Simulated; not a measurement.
# Mg2Sb2Eu, PBE: a self-consistent calculation at fixed positions

Program: an electronic-structure code (development build), plane waves with its own PAW datasets. The cell is strained, with displaced atoms. It was generated, and needn't be a real material.

## Input

Lengths are in Å, energies in eV and positions fractional. Keys for the starting density, mixing and convergence are left out.

```yaml
crystal:
  lattice:
    - [4.517622, 0.033471, 0.017133]
    - [-2.229825, 4.081923, 0.029175]
    - [0.028186, 0.071697, 7.548008]
  atoms:
    - { symbol: Mg, position: [0.328895, 0.676551, 0.61204] }
    - { symbol: Mg, position: [0.642442, 0.294883, 0.371448] }
    - { symbol: Sb, position: [0.628865, 0.235507, 0.755677] }
    - { symbol: Sb, position: [0.399968, 0.762804, 0.181212] }
    - { symbol: Eu, position: [0.045696, 0.027727, 0.003168] }
kpoints:
  mp_grid: { grid: [5, 5, 3], shift: [0.0, 0.5, 0.5] }
magnetization:
  spin_polarized: false
scf:
  occupations: { method: fermi_dirac }
  lower_state_search: "off"
hamiltonian:
  pseudopotentials: { kind: paw }
  xc: pbe
basis:
  ecutwfc: 420
```

## Result

- Free energy: -25578.3156 eV per cell, -5115.6631 eV per atom (its zero depends on the PAW datasets)
- Energy extrapolated to zero smearing: -25577.8668 eV per cell
- Valence electrons: 67
- k-points at the start of the run: 38
- Spin: not polarised

Electrons near each atom are the smooth valence density's integral over a sphere (radii in Å: Mg 1.40, Sb 1.40, Eu 1.40). The spheres may overlap, only waves up to 11 Å⁻¹ are summed, and the values aren't ionic charges.

| Atom | Electrons |
|---|---|
| Mg 1 | 8.91 |
| Mg 2 | 8.88 |
| Sb 3 | 13.30 |
| Sb 4 | 13.34 |
| Eu 5 | 14.89 |

Long-wave Fourier components of the smooth valence density, as its integral over the cell times exp(-iG·r), in electrons:

| h k l | d, Å | Re | Im |
|---|---|---|---|
| 0 0 1 | 7.547 | 7.98 | 0.24 |
| 0 1 0 | 4.098 | 8.12 | -2.61 |
| 1 0 0 | 3.980 | -13.7 | -2.67 |
| 1 -1 0 | 3.932 | -12.9 | 0.15 |
| 0 0 2 | 3.773 | -5.03 | -7.72 |
| 0 1 1 | 3.630 | 25.3 | 1.14 |
| 0 1 -1 | 3.573 | 5.55 | 2.56 |
| 1 0 1 | 3.543 | 8.67 | -3.06 |
| 1 0 -1 | 3.498 | 16.9 | -5.66 |
| 1 -1 -1 | 3.491 | 9.43 | 3.11 |
| 1 -1 1 | 3.484 | 18.7 | -0.53 |
| 0 1 2 | 2.802 | 26.8 | 2.86 |
| 1 0 2 | 2.760 | 2.90 | -3.26 |
| 0 1 -2 | 2.750 | -12.2 | 2.30 |

This state isn't known to be the ground state.
